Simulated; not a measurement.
# Ga2Na2Sb4K4, revPBE: a self-consistent calculation at fixed positions

Program: an electronic-structure code (development build), plane waves with its own PAW datasets. The cell is a known structure type with other elements put in, at an estimated volume. It was generated, and needn't be a real material.

## Input

Lengths are in Å, energies in eV and positions fractional. Keys for the starting density, mixing and convergence are left out.

```yaml
crystal:
  lattice:
    - [0.0, 0.0, 6.866258]
    - [7.032859, 0.0, 0.0]
    - [3.51643, 7.734098, -3.433129]
  atoms:
    - { symbol: Ga, position: [0.75, 0.5, 0.0] }
    - { symbol: Ga, position: [0.25, 0.5, 0.0] }
    - { symbol: Na, position: [0.25, 0.0, 0.0] }
    - { symbol: Na, position: [0.75, 0.0, 0.0] }
    - { symbol: Sb, position: [0.59463, 0.60684, 0.18926] }
    - { symbol: Sb, position: [0.40537, 0.39316, 0.81074] }
    - { symbol: Sb, position: [0.90537, 0.7961, 0.81074] }
    - { symbol: Sb, position: [0.09463, 0.2039, 0.18926] }
    - { symbol: K, position: [0.82584, 0.41583, 0.65168] }
    - { symbol: K, position: [0.17416, 0.58417, 0.34832] }
    - { symbol: K, position: [0.67416, 0.06751, 0.34832] }
    - { symbol: K, position: [0.32584, 0.93249, 0.65168] }
kpoints:
  mp_grid: { grid: [3, 3, 3], shift: [0.0, 0.0, 0.5] }
magnetization:
  spin_polarized: false
scf:
  occupations: { method: fermi_dirac }
  lower_state_search: "off"
hamiltonian:
  pseudopotentials: { kind: paw }
  xc: revpbe
basis:
  ecutwfc: 420
```

## Result

- Free energy: -42681.6367 eV per cell, -3556.8031 eV per atom (its zero depends on the PAW datasets)
- Energy extrapolated to zero smearing: -42681.6323 eV per cell
- Valence electrons: 140
- k-points at the start of the run: 8
- Spin: not polarised

Electrons near each atom are the smooth valence density's integral over a sphere (radii in Å: Ga 1.40, Na 1.40, Sb 1.40, K 1.40). The spheres may overlap, only waves up to 11 Å⁻¹ are summed, and the values aren't ionic charges.

| Atom | Electrons |
|---|---|
| Ga 1 | 12.05 |
| Ga 2 | 12.05 |
| Na 3 | 8.35 |
| Na 4 | 8.35 |
| Sb 5 | 13.27 |
| Sb 6 | 13.27 |
| Sb 7 | 13.27 |
| Sb 8 | 13.27 |
| K 9 | 7.85 |
| K 10 | 7.85 |
| K 11 | 7.85 |
| K 12 | 7.85 |

Long-wave Fourier components of the smooth valence density, as the integral over the cell of the density times exp(-iG·r), in electrons:

| h k l | d, Å | Re | Im |
|---|---|---|---|
| 0 0 1 | 7.734 | 43.2 | 0.00 |
| 0 1 0 | 6.402 | -19.6 | 0.00 |
| 0 1 1 | 6.402 | -19.6 | 0.00 |
| 0 1 2 | 4.158 | -4.27 | 0.00 |
| 0 1 -1 | 4.158 | -4.27 | 0.00 |
| 1 1 1 | 4.147 | -19.2 | 0.00 |
| 1 1 -1 | 4.147 | 19.2 | 0.00 |
| 1 -1 0 | 4.147 | 19.2 | 0.00 |
| 1 -1 -2 | 4.147 | -19.2 | 0.00 |
| 0 0 2 | 3.867 | -4.22 | 0.00 |
| 0 2 1 | 3.516 | -22.1 | 0.00 |
| 2 0 -1 | 3.433 | 29.1 | 0.00 |
| 0 2 0 | 3.201 | 33.2 | 0.00 |
| 0 2 2 | 3.201 | 33.2 | 0.00 |

This state isn't known to be the ground state.
